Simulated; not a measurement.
# Hf4CuSi4, PBE: a self-consistent calculation at fixed positions

Program: an electronic-structure code (development build), plane waves with its own PAW datasets. The cell is strained, with displaced atoms. It was generated, and needn't be a real material.

## Input

Lengths are in Å, energies in eV and positions fractional. Keys for the starting density, mixing and convergence are left out.

```yaml
crystal:
  lattice:
    - [0.054092, 3.731915, -0.038901]
    - [4.838903, -1.796034, 0.031451]
    - [-1.900637, 1.922948, -8.175575]
  atoms:
    - { symbol: Hf, position: [0.108047, 0.801456, 0.627341] }
    - { symbol: Hf, position: [0.890144, 0.184184, 0.346008] }
    - { symbol: Hf, position: [0.727254, 0.361291, 0.859902] }
    - { symbol: Hf, position: [0.251383, 0.611454, 0.150774] }
    - { symbol: Cu, position: [0.968558, 0.988737, 0.976261] }
    - { symbol: Si, position: [0.378462, 0.360918, 0.607323] }
    - { symbol: Si, position: [0.650655, 0.606406, 0.37757] }
    - { symbol: Si, position: [0.486741, 0.770273, 0.844185] }
    - { symbol: Si, position: [0.546138, 0.254205, 0.137635] }
kpoints:
  mp_grid: { grid: [5, 4, 3], shift: [0.0, 0.0, 0.5] }
magnetization:
  spin_polarized: false
scf:
  occupations: { method: fermi_dirac }
  lower_state_search: "off"
hamiltonian:
  pseudopotentials: { kind: paw }
  xc: pbe
basis:
  ecutwfc: 420
```

## Result

- Free energy: -72058.3230 eV per cell, -8006.4803 eV per atom (its zero depends on the PAW datasets)
- Energy extrapolated to zero smearing: -72058.2709 eV per cell
- Valence electrons: 139
- k-points at the start of the run: 31
- Spin: not polarised

Electrons near each atom are the smooth valence density's integral over a sphere (radii in Å: Hf 1.40, Cu 1.40, Si 1.40). The spheres may overlap, only waves up to 11 Å⁻¹ are summed, and the values aren't ionic charges.

| Atom | Electrons |
|---|---|
| Hf 1 | 24.11 |
| Hf 2 | 24.16 |
| Hf 3 | 24.17 |
| Hf 4 | 24.28 |
| Cu 5 | 19.05 |
| Si 6 | 3.65 |
| Si 7 | 3.87 |
| Si 8 | 4.01 |
| Si 9 | 4.15 |

Long-wave Fourier components of the smooth valence density, as its integral over the cell times exp(-iG·r), in electrons:

| h k l | d, Å | Re | Im |
|---|---|---|---|
| 0 0 1 | 8.150 | 16.0 | -0.90 |
| 0 1 0 | 4.731 | -1.43 | -1.12 |
| 0 1 -1 | 4.580 | -0.21 | -7.77 |
| 0 0 2 | 4.075 | -3.45 | 4.05 |
| 0 1 1 | 3.732 | -16.0 | -0.45 |
| 0 1 -2 | 3.519 | -36.4 | -2.44 |
| 1 0 0 | 3.479 | 36.6 | 3.56 |
| 1 -1 1 | 3.431 | 52.4 | 5.66 |
| 1 0 1 | 3.385 | -15.4 | 4.08 |
| 1 -1 0 | 3.290 | -18.4 | 2.30 |
| 1 -1 2 | 3.048 | 13.0 | -0.79 |
| 1 0 -1 | 3.042 | 4.58 | 6.31 |
| 1 0 2 | 2.862 | -45.7 | 2.37 |
| 0 1 2 | 2.784 | 65.7 | 11.2 |

This state isn't known to be the ground state.
